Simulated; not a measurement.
# Si2B, PBE: a self-consistent calculation at fixed positions

Program: an electronic-structure code (development build), plane waves with its own PAW datasets. The cell is a known structure type with other elements put in, at an estimated volume. It was generated, and needn't be a real material.

## Input

Lengths are in Å, energies in eV and positions fractional. Keys for the starting density, mixing and convergence are left out.

```yaml
crystal:
  lattice:
    - [1.627481, 2.818876, 0.0]
    - [-1.627481, 2.818876, 0.0]
    - [0.0, 0.0, 4.286867]
  atoms:
    - { symbol: Si, position: [0.3333, 0.3334, 0.432] }
    - { symbol: Si, position: [0.6667, 0.6666, 0.568] }
    - { symbol: B, position: [0.0, 0.0, 0.0] }
kpoints:
  mp_grid: { grid: [6, 6, 4], shift: [0.0, 0.0, 0.5] }
magnetization:
  spin_polarized: false
scf:
  occupations: { method: fermi_dirac }
  lower_state_search: "off"
hamiltonian:
  pseudopotentials: { kind: paw }
  xc: pbe
basis:
  ecutwfc: 420
```

## Result

- Free energy: -1420.5217 eV per cell, -473.5072 eV per atom (its zero depends on the PAW datasets)
- Energy extrapolated to zero smearing: -1420.5081 eV per cell
- Valence electrons: 11
- k-points at the start of the run: 42
- Spin: not polarised

Electrons near each atom are the smooth valence density's integral over a sphere (radii in Å: Si 1.40, B 1.15). The spheres may overlap, only waves up to 11 Å⁻¹ are summed, and the values aren't ionic charges.

| Atom | Electrons |
|---|---|
| Si 1 | 4.49 |
| Si 2 | 4.49 |
| B 3 | 2.18 |

Long-wave Fourier components of the smooth valence density, as its integral over the cell times exp(-iG·r), in electrons:

| h k l | d, Å | Re | Im |
|---|---|---|---|
| 0 0 1 | 4.287 | -2.05 | 0.00 |
| 0 1 0 | 2.819 | 0.15 | 0.00 |
| 1 0 0 | 2.819 | 0.15 | 0.00 |
| 1 1 0 | 2.819 | 0.15 | 0.00 |
| 0 1 1 | 2.355 | 0.93 | 0.00 |
| 0 1 -1 | 2.355 | 1.34 | 0.00 |
| 1 1 1 | 2.355 | 1.34 | 0.00 |
| 1 1 -1 | 2.355 | 0.93 | 0.00 |
| 1 0 1 | 2.355 | 0.93 | 0.00 |
| 1 0 -1 | 2.355 | 1.34 | 0.00 |
| 0 0 2 | 2.143 | 1.12 | 0.00 |
| 0 1 2 | 1.706 | -0.08 | 0.00 |
| 0 1 -2 | 1.706 | 0.24 | 0.00 |
| 1 0 2 | 1.706 | -0.08 | 0.00 |

This state isn't known to be the ground state.
